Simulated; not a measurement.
# SnLiPd2, PBE: a self-consistent calculation at fixed positions

Program: an electronic-structure code (development build), plane waves with its own PAW datasets. The cell is strained, with displaced atoms. It was generated, and needn't be a real material.

## Input

Lengths are in Å, energies in eV and positions fractional. Keys for the starting density, mixing and convergence are left out.

```yaml
crystal:
  lattice:
    - [-0.000681, 3.22007, 3.212851]
    - [3.224439, -0.001755, 3.213925]
    - [3.226419, 3.223123, -0.003735]
  atoms:
    - { symbol: Sn, position: [0.003006, 0.989645, 0.974074] }
    - { symbol: Li, position: [0.494276, 0.472201, 0.524052] }
    - { symbol: Pd, position: [0.231745, 0.277516, 0.242817] }
    - { symbol: Pd, position: [0.763275, 0.735618, 0.759432] }
kpoints:
  mp_grid: { grid: [5, 5, 5], shift: [0.0, 0.5, 0.0] }
magnetization:
  spin_polarized: false
scf:
  occupations: { method: fermi_dirac }
  lower_state_search: "off"
hamiltonian:
  pseudopotentials: { kind: paw }
  xc: pbe
basis:
  ecutwfc: 420
```

## Result

- Free energy: -20177.0460 eV per cell, -5044.2615 eV per atom (its zero depends on the PAW datasets)
- Energy extrapolated to zero smearing: -20177.0213 eV per cell
- Valence electrons: 53
- k-points at the start of the run: 63
- Spin: not polarised

Electrons near each atom are the smooth valence density's integral over a sphere (radii in Å: Sn 1.40, Li 1.40, Pd 1.40). The spheres may overlap, only waves up to 11 Å⁻¹ are summed, and the values aren't ionic charges.

| Atom | Electrons |
|---|---|
| Sn 1 | 12.34 |
| Li 2 | 2.86 |
| Pd 3 | 17.28 |
| Pd 4 | 17.27 |

Long-wave Fourier components of the smooth valence density, as its integral over the cell times exp(-iG·r), in electrons:

| h k l | d, Å | Re | Im |
|---|---|---|---|
| 0 0 1 | 3.723 | 8.76 | 1.86 |
| 0 1 0 | 3.720 | 3.91 | 0.40 |
| 1 0 0 | 3.718 | 10.1 | -0.21 |
| 1 1 1 | 3.717 | 6.71 | 1.87 |
| 0 1 1 | 3.226 | -14.2 | 3.21 |
| 1 0 1 | 3.223 | -13.9 | 0.81 |
| 1 1 0 | 3.215 | -14.0 | 1.45 |
| 1 1 2 | 2.280 | 24.9 | 1.38 |
| 1 -1 0 | 2.279 | 24.9 | 0.25 |
| 1 0 -1 | 2.278 | 25.2 | -0.41 |
| 0 1 -1 | 2.278 | 25.0 | -0.69 |
| 1 2 1 | 2.276 | 24.9 | 0.72 |
| 2 1 1 | 2.274 | 25.1 | 1.01 |
| 0 1 2 | 1.945 | 3.58 | 2.09 |

This state isn't known to be the ground state.
